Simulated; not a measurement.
# Nb2S8Ag2Rb4, r2SCAN: a self-consistent calculation at fixed positions

Program: an electronic-structure code (development build), plane waves with its own PAW datasets. The cell is a slab in vacuum. It was generated, and needn't be a real material.

## Input

Lengths are in Å, energies in eV and positions fractional. Keys for the starting density, mixing and convergence are left out.

```yaml
crystal:
  lattice:
    - [11.508498, 0.0, 0.0]
    - [2.73322, -12.534796, 0.0]
    - [0.0, 0.0, 20.06547221]
  atoms:
    - { symbol: Nb, position: [0.195437, 0.222621, 0.42361326] }
    - { symbol: Nb, position: [0.601666, 0.742662, 0.47702567] }
    - { symbol: S, position: [0.027323, 0.338672, 0.4238719] }
    - { symbol: S, position: [0.366663, 0.366079, 0.45558627] }
    - { symbol: S, position: [0.214145, 0.124902, 0.51248282] }
    - { symbol: S, position: [0.828314, 0.120657, 0.49815831] }
    - { symbol: S, position: [0.793692, 0.602167, 0.48853295] }
    - { symbol: S, position: [0.486433, 0.642999, 0.45440885] }
    - { symbol: S, position: [0.183435, 0.842447, 0.5679794] }
    - { symbol: S, position: [0.563919, 0.819626, 0.57638675] }
    - { symbol: Ag, position: [0.012483, 0.22106, 0.51363693] }
    - { symbol: Ag, position: [0.385267, 0.720039, 0.55036323] }
    - { symbol: Rb, position: [0.637177, 0.399294, 0.45023977] }
    - { symbol: Rb, position: [0.522904, 0.08705, 0.50977085] }
    - { symbol: Rb, position: [0.128641, 0.604293, 0.45910349] }
    - { symbol: Rb, position: [0.863715, 0.851087, 0.56766061] }
kpoints:
  mp_grid: { grid: [2, 2, 1], shift: [0.5, 0.0, 0.0] }
magnetization:
  spin_polarized: false
scf:
  occupations: { method: fermi_dirac }
  lower_state_search: "off"
hamiltonian:
  pseudopotentials: { kind: paw }
  xc: r2scan
efield:
  axis: 3
  dipole_correction: true
basis:
  ecutwfc: 500
```

## Result

- Free energy: -44696.8042 eV per cell, -2793.5503 eV per atom (its zero depends on the PAW datasets)
- Energy extrapolated to zero smearing: -44696.5527 eV per cell
- Valence electrons: 148
- k-points at the start of the run: 2
- Spin: not polarised

Electrons near each atom are the smooth valence density's integral over a sphere (radii in Å: Nb 1.40, S 1.32, Ag 1.40, Rb 1.40). The spheres may overlap, only waves up to 11 Å⁻¹ are summed, and the values aren't ionic charges.

| Atom | Electrons |
|---|---|
| Nb 1 | 11.47 |
| Nb 2 | 11.59 |
| S 3 | 5.48 |
| S 4 | 5.06 |
| S 5 | 5.48 |
| S 6 | 5.05 |
| S 7 | 5.15 |
| S 8 | 5.66 |
| S 9 | 5.04 |
| S 10 | 5.38 |
| Ag 11 | 18.09 |
| Ag 12 | 18.05 |
| Rb 13 | 7.45 |
| Rb 14 | 7.43 |
| Rb 15 | 7.42 |
| Rb 16 | 7.43 |

Long-wave Fourier components of the smooth valence density, as its integral over the cell times exp(-iG·r), in electrons:

| h k l | d, Å | Re | Im |
|---|---|---|---|
| 0 0 1 | 20.066 | -139 | -1.73 |
| 0 1 0 | 12.535 | -1.11 | 3.40 |
| 1 0 0 | 11.244 | -4.79 | -13.8 |
| 0 1 1 | 10.631 | -15.6 | 8.30 |
| 0 1 -1 | 10.631 | 17.6 | -13.7 |
| 0 0 2 | 10.033 | 115 | 2.72 |
| 1 0 1 | 9.809 | 2.64 | 9.30 |
| 1 0 -1 | 9.809 | 6.69 | 14.7 |
| 1 1 0 | 9.428 | -2.49 | -39.5 |
| 1 1 1 | 8.533 | 1.63 | 45.7 |
| 1 1 -1 | 8.533 | 2.01 | 29.4 |
| 0 1 2 | 7.833 | 27.7 | -18.8 |
| 0 1 -2 | 7.833 | -28.6 | 20.2 |
| 1 -1 0 | 7.604 | 16.1 | 40.6 |

This state isn't known to be the ground state.
